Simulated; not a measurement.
# Na2O2Ir, r2SCAN: a self-consistent calculation at fixed positions

Program: an electronic-structure code (development build), plane waves with its own PAW datasets. The cell is a known structure type with other elements put in, then strained and with its atoms displaced. It was generated, and needn't be a real material.

## Input

Lengths are in Å, energies in eV and positions fractional. Keys for the starting density, mixing and convergence are left out.

```yaml
crystal:
  lattice:
    - [0.055514, 2.941263, 0.037308]
    - [4.449838, 0.081607, -0.135516]
    - [2.394369, 1.454092, -4.783321]
  atoms:
    - { symbol: Na, position: [0.353245, 0.326196, 0.36088] }
    - { symbol: Na, position: [0.720195, 0.692894, 0.63932] }
    - { symbol: O, position: [0.389182, 0.84981, 0.289655] }
    - { symbol: O, position: [0.64146, 0.133735, 0.721855] }
    - { symbol: Ir, position: [0.01541, 0.000857, 0.996805] }
kpoints:
  mp_grid: { grid: [6, 5, 4], shift: [0.0, 0.0, 0.5] }
magnetization:
  spin_polarized: false
scf:
  occupations: { method: fermi_dirac }
  lower_state_search: "off"
hamiltonian:
  pseudopotentials: { kind: paw }
  xc: r2scan
basis:
  ecutwfc: 500
```

## Result

- Free energy: -16063.0139 eV per cell, -3212.6028 eV per atom (its zero depends on the PAW datasets)
- Energy extrapolated to zero smearing: -16062.9448 eV per cell
- Valence electrons: 47
- k-points at the start of the run: 60
- Spin: not polarised

Electrons near each atom are the smooth valence density's integral over a sphere (radii in Å: Na 1.40, O 0.95, Ir 1.40). The spheres may overlap, only waves up to 11 Å⁻¹ are summed, and the values aren't ionic charges.

| Atom | Electrons |
|---|---|
| Na 1 | 8.62 |
| Na 2 | 8.63 |
| O 3 | 5.78 |
| O 4 | 5.82 |
| Ir 5 | 16.42 |

Long-wave Fourier components of the smooth valence density, as its integral over the cell times exp(-iG·r), in electrons:

| h k l | d, Å | Re | Im |
|---|---|---|---|
| 0 0 1 | 4.726 | 1.26 | 0.35 |
| 0 1 1 | 4.118 | 12.5 | 0.67 |
| 0 1 0 | 3.929 | 12.6 | 0.64 |
| 1 0 0 | 2.828 | -1.75 | 0.87 |
| 1 0 1 | 2.786 | -0.86 | 1.22 |
| 0 1 2 | 2.647 | 13.5 | -0.29 |
| 0 1 -1 | 2.499 | 12.8 | -1.53 |
| 1 1 1 | 2.495 | 12.1 | -3.56 |
| 1 -1 0 | 2.409 | 12.1 | -1.64 |
| 0 0 2 | 2.363 | -1.12 | 0.80 |
| 0 2 1 | 2.221 | 24.6 | -0.85 |
| 1 1 2 | 2.217 | 2.36 | 1.34 |
| 1 1 0 | 2.196 | 0.26 | 1.47 |
| 1 -1 -1 | 2.195 | 0.36 | 0.39 |

This state isn't known to be the ground state.
